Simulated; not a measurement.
# Ge2Nb6, PBE: a self-consistent calculation at fixed positions

Program: an electronic-structure code (development build), plane waves with its own PAW datasets. The cell matches entry 4124630 of the Crystallography Open Database, at 1.021 times its volume per atom.

## Input

Lengths are in Å, energies in eV and positions fractional. Keys for the starting density, mixing and convergence are left out.

```yaml
crystal:
  lattice:
    - [5.204049, 0.0, 0.0]
    - [0.0, 5.204049, 0.0]
    - [0.0, 0.0, 5.204049]
  atoms:
    - { symbol: Ge, position: [0.0, 0.0, 0.0] }
    - { symbol: Ge, position: [0.5, 0.5, 0.5] }
    - { symbol: Nb, position: [0.25, 0.0, 0.5] }
    - { symbol: Nb, position: [0.5, 0.75, 0.0] }
    - { symbol: Nb, position: [0.75, 0.0, 0.5] }
    - { symbol: Nb, position: [0.5, 0.25, 0.0] }
    - { symbol: Nb, position: [0.0, 0.5, 0.75] }
    - { symbol: Nb, position: [0.0, 0.5, 0.25] }
kpoints:
  mp_grid: { grid: [4, 4, 4], shift: [0.0, 0.0, 0.0] }
magnetization:
  spin_polarized: false
scf:
  occupations: { method: gaussian, width: 0.1188 }
  lower_state_search: "off"
hamiltonian:
  pseudopotentials: { kind: paw }
  xc: pbe
basis:
  ecutwfc: 420
```

## Result

- Free energy: -35906.0400 eV per cell, -4488.2550 eV per atom (its zero depends on the PAW datasets)
- Energy extrapolated to zero smearing: -35905.9971 eV per cell
- Valence electrons: 106
- k-points at the start of the run: 10
- Spin: not polarised

Electrons near each atom are the smooth valence density's integral over a sphere (radii in Å: Ge 1.40, Nb 1.40). The spheres may overlap, only waves up to 11 Å⁻¹ are summed, and the values aren't ionic charges.

| Atom | Electrons |
|---|---|
| Ge 1 | 13.11 |
| Ge 2 | 13.11 |
| Nb 3 | 11.43 |
| Nb 4 | 11.43 |
| Nb 5 | 11.43 |
| Nb 6 | 11.43 |
| Nb 7 | 11.43 |
| Nb 8 | 11.43 |

Long-wave Fourier components of the smooth valence density, as its integral over the cell times exp(-iG·r), in electrons:

| h k l | d, Å | Re | Im |
|---|---|---|---|
| 0 1 1 | 3.680 | 4.87 | 0.00 |
| 0 1 -1 | 3.680 | 4.87 | 0.00 |
| 1 0 1 | 3.680 | 4.87 | 0.00 |
| 1 0 -1 | 3.680 | 4.87 | 0.00 |
| 1 1 0 | 3.680 | 4.87 | 0.00 |
| 1 -1 0 | 3.680 | 4.87 | 0.00 |
| 0 0 2 | 2.602 | 29.1 | 0.00 |
| 0 2 0 | 2.602 | 29.1 | 0.00 |
| 2 0 0 | 2.602 | 29.1 | 0.00 |
| 0 1 2 | 2.327 | 19.2 | 0.00 |
| 0 1 -2 | 2.327 | 19.2 | 0.00 |
| 0 2 1 | 2.327 | -19.2 | 0.00 |
| 0 2 -1 | 2.327 | -19.2 | 0.00 |
| 1 0 2 | 2.327 | -19.2 | 0.00 |

This state isn't known to be the ground state.
